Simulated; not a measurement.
# Zr, PBE: a self-consistent calculation at fixed positions

Program: an electronic-structure code (development build), plane waves with its own PAW datasets. The system is an isolated atom, molecule or cluster in a periodic box.

## Input

Lengths are in Å, energies in eV and positions fractional. Keys for the starting density, mixing and convergence are left out.

```yaml
crystal:
  lattice:
    - [9.017812, 0.0, 0.0]
    - [0.0, 5.365491, 0.0]
    - [0.0, 0.0, 9.412386]
  atoms:
    - { symbol: Zr, position: [0.797222, 0.352544, 0.06967] }
kpoints:
  mp_grid: { grid: [1, 1, 1], shift: [0.0, 0.0, 0.0] }
magnetization:
  spin_polarized: false
scf:
  occupations: { method: fermi_dirac }
  lower_state_search: "off"
hamiltonian:
  pseudopotentials: { kind: paw }
  xc: pbe
basis:
  ecutwfc: 420
```

## Result

- Free energy: -4177.9150 eV per cell, -4177.9150 eV per atom (its zero depends on the PAW datasets)
- Energy extrapolated to zero smearing: -4177.7120 eV per cell
- Valence electrons: 12
- k-points at the start of the run: 1
- Spin: not polarised

Electrons near each atom are the smooth valence density's integral over a sphere (radii in Å: Zr 1.40). The spheres may overlap, only waves up to 11 Å⁻¹ are summed, and the values aren't ionic charges.

| Atom | Electrons |
|---|---|
| Zr 1 | 9.63 |

Long-wave Fourier components of the smooth valence density, as its integral over the cell times exp(-iG·r), in electrons:

| h k l | d, Å | Re | Im |
|---|---|---|---|
| 0 0 1 | 9.412 | 9.85 | -4.61 |
| 1 0 0 | 9.018 | 3.15 | 10.3 |
| 1 0 1 | 6.512 | 6.61 | 7.32 |
| 1 0 -1 | 6.512 | -1.39 | 9.77 |
| 0 1 0 | 5.365 | -5.30 | -7.06 |
| 0 0 2 | 4.706 | 5.47 | -6.55 |
| 0 1 1 | 4.661 | -7.26 | -3.86 |
| 0 1 -1 | 4.661 | -1.69 | -8.05 |
| 1 1 0 | 4.611 | 4.81 | -6.60 |
| 1 -1 0 | 4.611 | -7.68 | -2.78 |
| 2 0 0 | 4.509 | -6.89 | 4.65 |
| 1 0 2 | 4.172 | 7.29 | 3.07 |
| 1 0 -2 | 4.172 | -4.33 | 6.62 |
| 1 1 1 | 4.141 | 1.46 | -7.50 |

This state isn't known to be the ground state.
